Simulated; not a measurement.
# Bi2Mg2Ba, r2SCAN: a self-consistent calculation at fixed positions

Program: an electronic-structure code (development build), plane waves with its own PAW datasets. The cell is a known structure type with other elements put in, at an estimated volume, with no exact symmetry. It was generated, and needn't be a real material.

## Input

Lengths are in Å, energies in eV and positions fractional. Keys for the starting density, mixing and convergence are left out.

```yaml
crystal:
  lattice:
    - [2.42571584, 4.23772016, -0.07544162]
    - [-2.50259919, 4.28210923, -0.02085787]
    - [-0.09232115, -0.09403735, 8.37044419]
  atoms:
    - { symbol: Bi, position: [0.329155, 0.387052, 0.264767] }
    - { symbol: Bi, position: [0.664506, 0.707867, 0.752405] }
    - { symbol: Mg, position: [0.381685, 0.292303, 0.636289] }
    - { symbol: Mg, position: [0.595906, 0.675661, 0.391522] }
    - { symbol: Ba, position: [0.965113, 0.051194, 0.010415] }
kpoints:
  mp_grid: { grid: [4, 4, 2], shift: [0.5, 0.0, 0.0] }
magnetization:
  spin_polarized: false
scf:
  occupations: { method: cold, width: 0.2869 }
  lower_state_search: "off"
hamiltonian:
  pseudopotentials: { kind: paw }
  xc: r2scan
basis:
  ecutwfc: 500
```

## Result

- Free energy: -34642.6710 eV per cell, -6928.5342 eV per atom (its zero depends on the PAW datasets)
- Energy extrapolated to zero smearing: -34642.6710 eV per cell
- Valence electrons: 60
- k-points at the start of the run: 16
- Spin: not polarised

Electrons near each atom are the smooth valence density's integral over a sphere (radii in Å: Bi 1.40, Mg 1.40, Ba 1.40). The spheres may overlap, only waves up to 11 Å⁻¹ are summed, and the values aren't ionic charges.

| Atom | Electrons |
|---|---|
| Bi 1 | 13.06 |
| Bi 2 | 13.05 |
| Mg 3 | 8.79 |
| Mg 4 | 8.84 |
| Ba 5 | 7.35 |

Long-wave Fourier components of the smooth valence density, as the integral over the cell of the density times exp(-iG·r), in electrons:

| h k l | d, Å | Re | Im |
|---|---|---|---|
| 0 0 1 | 8.367 | -6.07 | 0.66 |
| 0 1 0 | 4.299 | -11.5 | 1.09 |
| 1 1 0 | 4.259 | -9.04 | 1.44 |
| 1 0 0 | 4.231 | -17.8 | 0.10 |
| 0 0 2 | 4.184 | -15.3 | 1.50 |
| 0 1 1 | 3.836 | 3.07 | 4.03 |
| 1 1 -1 | 3.831 | 1.20 | 7.14 |
| 1 0 -1 | 3.823 | 24.3 | 2.99 |
| 0 1 -1 | 3.812 | 15.5 | -6.57 |
| 1 1 1 | 3.761 | 14.6 | -7.21 |
| 1 0 1 | 3.730 | 3.38 | 1.03 |
| 1 0 -2 | 3.022 | 18.2 | 4.08 |
| 1 1 -2 | 3.019 | -0.88 | -6.01 |
| 0 1 2 | 3.010 | -1.48 | -4.30 |

This state isn't known to be the ground state.
